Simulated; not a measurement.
# Ti3Hg, a composed functional: a self-consistent calculation at fixed positions

Program: an electronic-structure code (development build), plane waves with its own PAW datasets. The cell is strained, with displaced atoms. It was generated, and needn't be a real material.

## Input

Lengths are in Å, energies in eV and positions fractional. Keys for the starting density, mixing and convergence are left out.

```yaml
crystal:
  lattice:
    - [4.253672, 0.091155, 0.042691]
    - [0.091155, 4.211602, 0.044929]
    - [0.042691, 0.044929, 4.130549]
  atoms:
    - { symbol: Ti, position: [0.998861, 0.493903, 0.509513] }
    - { symbol: Ti, position: [0.493656, 0.00147, 0.511012] }
    - { symbol: Ti, position: [0.483025, 0.47937, 0.011136] }
    - { symbol: Hg, position: [0.991243, 0.005587, 0.015167] }
kpoints:
  mp_grid: { grid: [4, 4, 4], shift: [0.0, 0.5, 0.5] }
magnetization:
  spin_polarized: false
scf:
  occupations: { method: fermi_dirac }
  lower_state_search: "off"
hamiltonian:
  pseudopotentials: { kind: paw }
  xc:
    exchange: { pbe: { weight: 1.0, kappa: 0.488, mu: 0.197 } }
    correlation: { pbe: { weight: 1.0, beta: 0.0355 } }
basis:
  ecutwfc: 420
```

## Result

- Free energy: -21273.7674 eV per cell, -5318.4419 eV per atom (its zero depends on the PAW datasets)
- Energy extrapolated to zero smearing: -21273.6807 eV per cell
- Valence electrons: 56
- k-points at the start of the run: 32
- Spin: not polarised

Electrons near each atom are the smooth valence density's integral over a sphere (radii in Å: Ti 1.40, Hg 1.40). The spheres may overlap, only waves up to 11 Å⁻¹ are summed, and the values aren't ionic charges.

| Atom | Electrons |
|---|---|
| Ti 1 | 10.82 |
| Ti 2 | 10.82 |
| Ti 3 | 10.83 |
| Hg 4 | 18.86 |

Long-wave Fourier components of the smooth valence density, as its integral over the cell times exp(-iG·r), in electrons:

| h k l | d, Å | Re | Im |
|---|---|---|---|
| 1 0 0 | 4.250 | 6.49 | -0.43 |
| 0 1 0 | 4.208 | 6.49 | -2.18 |
| 0 0 1 | 4.129 | 6.31 | -0.94 |
| 1 1 0 | 3.056 | 5.16 | 1.45 |
| 1 0 1 | 2.991 | 5.26 | -0.59 |
| 0 1 1 | 2.978 | 5.15 | -1.62 |
| 1 0 -1 | 2.933 | 5.11 | 0.90 |
| 1 -1 0 | 2.928 | 5.12 | 0.81 |
| 0 1 -1 | 2.917 | 5.23 | -0.39 |
| 1 1 1 | 2.492 | 28.7 | -0.09 |
| 1 1 -1 | 2.423 | 27.5 | 4.17 |
| 1 -1 -1 | 2.390 | 27.3 | 2.96 |
| 1 -1 1 | 2.388 | 27.5 | -1.25 |
| 2 0 0 | 2.125 | 23.8 | 2.54 |

This state isn't known to be the ground state.
